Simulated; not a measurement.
# Rh4Si4Nb4, r2SCAN: a self-consistent calculation at fixed positions

Program: an electronic-structure code (development build), plane waves with its own PAW datasets. The cell is disordered. It was generated, and needn't be a real material.

## Input

Lengths are in Å, energies in eV and positions fractional. Keys for the starting density, mixing and convergence are left out.

```yaml
crystal:
  lattice:
    - [5.481816, 0.274385, 0.812902]
    - [0.123132, 6.043715, 0.471557]
    - [0.065793, -0.252123, 5.638794]
  atoms:
    - { symbol: Rh, position: [0.90401, 0.169867, 0.223984] }
    - { symbol: Rh, position: [0.465498, 0.650646, 0.811084] }
    - { symbol: Rh, position: [0.163664, 0.040027, 0.540848] }
    - { symbol: Rh, position: [0.617635, 0.924651, 0.483095] }
    - { symbol: Si, position: [0.9382, 0.481009, 0.970474] }
    - { symbol: Si, position: [0.417363, 0.887978, 0.139223] }
    - { symbol: Si, position: [0.332013, 0.239951, 0.187063] }
    - { symbol: Si, position: [0.197313, 0.425116, 0.587] }
    - { symbol: Nb, position: [0.580716, 0.530534, 0.300159] }
    - { symbol: Nb, position: [0.846552, 0.878615, 0.897505] }
    - { symbol: Nb, position: [0.038648, 0.702565, 0.301655] }
    - { symbol: Nb, position: [0.745818, 0.285278, 0.677833] }
kpoints:
  mp_grid: { grid: [4, 3, 3], shift: [0.0, 0.5, 0.5] }
magnetization:
  spin_polarized: false
scf:
  occupations: { method: fermi_dirac }
  lower_state_search: "off"
hamiltonian:
  pseudopotentials: { kind: paw }
  xc: r2scan
basis:
  ecutwfc: 500
```

## Result

- Free energy: -46471.3460 eV per cell, -3872.6122 eV per atom (its zero depends on the PAW datasets)
- Energy extrapolated to zero smearing: -46471.2068 eV per cell
- Valence electrons: 136
- k-points at the start of the run: 19
- Spin: not polarised

Electrons near each atom are the smooth valence density's integral over a sphere (radii in Å: Rh 1.40, Si 1.40, Nb 1.40). The spheres may overlap, only waves up to 11 Å⁻¹ are summed, and the values aren't ionic charges.

| Atom | Electrons |
|---|---|
| Rh 1 | 16.72 |
| Rh 2 | 16.44 |
| Rh 3 | 16.70 |
| Rh 4 | 16.67 |
| Si 5 | 4.07 |
| Si 6 | 4.20 |
| Si 7 | 3.81 |
| Si 8 | 3.83 |
| Nb 9 | 11.72 |
| Nb 10 | 11.50 |
| Nb 11 | 11.62 |
| Nb 12 | 11.51 |

Long-wave Fourier components of the smooth valence density, as the integral over the cell of the density times exp(-iG·r), in electrons:

| h k l | d, Å | Re | Im |
|---|---|---|---|
| 0 1 0 | 6.042 | 14.9 | 8.87 |
| 0 0 1 | 5.575 | -20.6 | -5.73 |
| 1 0 0 | 5.465 | 0.87 | 18.8 |
| 1 0 1 | 4.242 | 5.48 | -10.1 |
| 1 1 0 | 4.217 | 20.8 | -14.4 |
| 0 1 1 | 4.141 | -21.8 | 4.55 |
| 0 1 -1 | 4.055 | -9.31 | 6.43 |
| 1 -1 0 | 3.907 | 10.5 | 17.8 |
| 1 0 -1 | 3.634 | 1.18 | 18.4 |
| 1 1 1 | 3.602 | 9.80 | 9.35 |
| 1 -1 1 | 3.355 | -0.49 | 8.49 |
| 1 1 -1 | 3.166 | 1.97 | 6.06 |
| 1 -1 -1 | 3.064 | 7.13 | 3.20 |
| 0 2 0 | 3.021 | 2.26 | -10.5 |

This state isn't known to be the ground state.
